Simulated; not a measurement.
# Ba3Fe2Al2, a composed functional: a self-consistent calculation at fixed positions

Program: an electronic-structure code (development build), plane waves with its own PAW datasets. The cell is a known structure type with other elements put in, at an estimated volume. It was generated, and needn't be a real material.

## Input

Lengths are in Å, energies in eV and positions fractional. Keys for the starting density, mixing and convergence are left out.

```yaml
crystal:
  lattice:
    - [0.0, 0.0, 4.975905]
    - [4.117045, 0.0, 0.0]
    - [2.058522, 9.582607, -2.487952]
  atoms:
    - { symbol: Ba, position: [0.0, 0.5, 0.0] }
    - { symbol: Fe, position: [0.3665, 0.6335, 0.733] }
    - { symbol: Fe, position: [0.6335, 0.3665, 0.267] }
    - { symbol: Al, position: [0.4357, 0.0643, 0.8714] }
    - { symbol: Al, position: [0.5643, 0.9357, 0.1286] }
    - { symbol: Ba, position: [0.185, 0.815, 0.37] }
    - { symbol: Ba, position: [0.815, 0.185, 0.63] }
kpoints:
  mp_grid: { grid: [4, 5, 2], shift: [0.5, 0.0, 0.5] }
magnetization:
  spin_polarized: false
scf:
  occupations: { method: gaussian, width: 0.0295 }
  lower_state_search: "off"
hamiltonian:
  pseudopotentials: { kind: paw }
  xc: { exchange: r2scan, correlation: pbesol }
basis:
  ecutwfc: 500
```

## Result

- Free energy: -27983.1408 eV per cell, -3997.5915 eV per atom (its zero depends on the PAW datasets)
- Energy extrapolated to zero smearing: -27983.1397 eV per cell
- Valence electrons: 68
- k-points at the start of the run: 20
- Spin: not polarised

Electrons near each atom are the smooth valence density's integral over a sphere (radii in Å: Ba 1.40, Fe 1.40, Al 1.40). The spheres may overlap, only waves up to 11 Å⁻¹ are summed, and the values aren't ionic charges.

| Atom | Electrons |
|---|---|
| Ba 1 | 7.42 |
| Fe 2 | 15.48 |
| Fe 3 | 15.48 |
| Al 4 | 2.27 |
| Al 5 | 2.27 |
| Ba 6 | 7.41 |
| Ba 7 | 7.41 |

Long-wave Fourier components of the smooth valence density, as its integral over the cell times exp(-iG·r), in electrons:

| h k l | d, Å | Re | Im |
|---|---|---|---|
| 0 0 1 | 9.583 | -2.89 | 0.00 |
| 1 0 0 | 4.816 | -10.7 | 0.00 |
| 1 0 -1 | 4.816 | -10.7 | 0.00 |
| 0 0 2 | 4.791 | -22.2 | 0.00 |
| 0 1 1 | 4.025 | -16.5 | 0.00 |
| 0 1 0 | 4.025 | -16.5 | 0.00 |
| 1 0 1 | 3.926 | 15.9 | 0.00 |
| 1 0 -2 | 3.926 | 15.9 | 0.00 |
| 0 1 2 | 3.461 | 8.23 | 0.00 |
| 0 1 -1 | 3.461 | 8.23 | 0.00 |
| 0 0 3 | 3.194 | 16.0 | 0.00 |
| 1 1 0 | 3.172 | 26.1 | 0.00 |
| 1 -1 -1 | 3.172 | 26.1 | 0.00 |
| 1 0 2 | 3.037 | 21.7 | 0.00 |

This state isn't known to be the ground state.
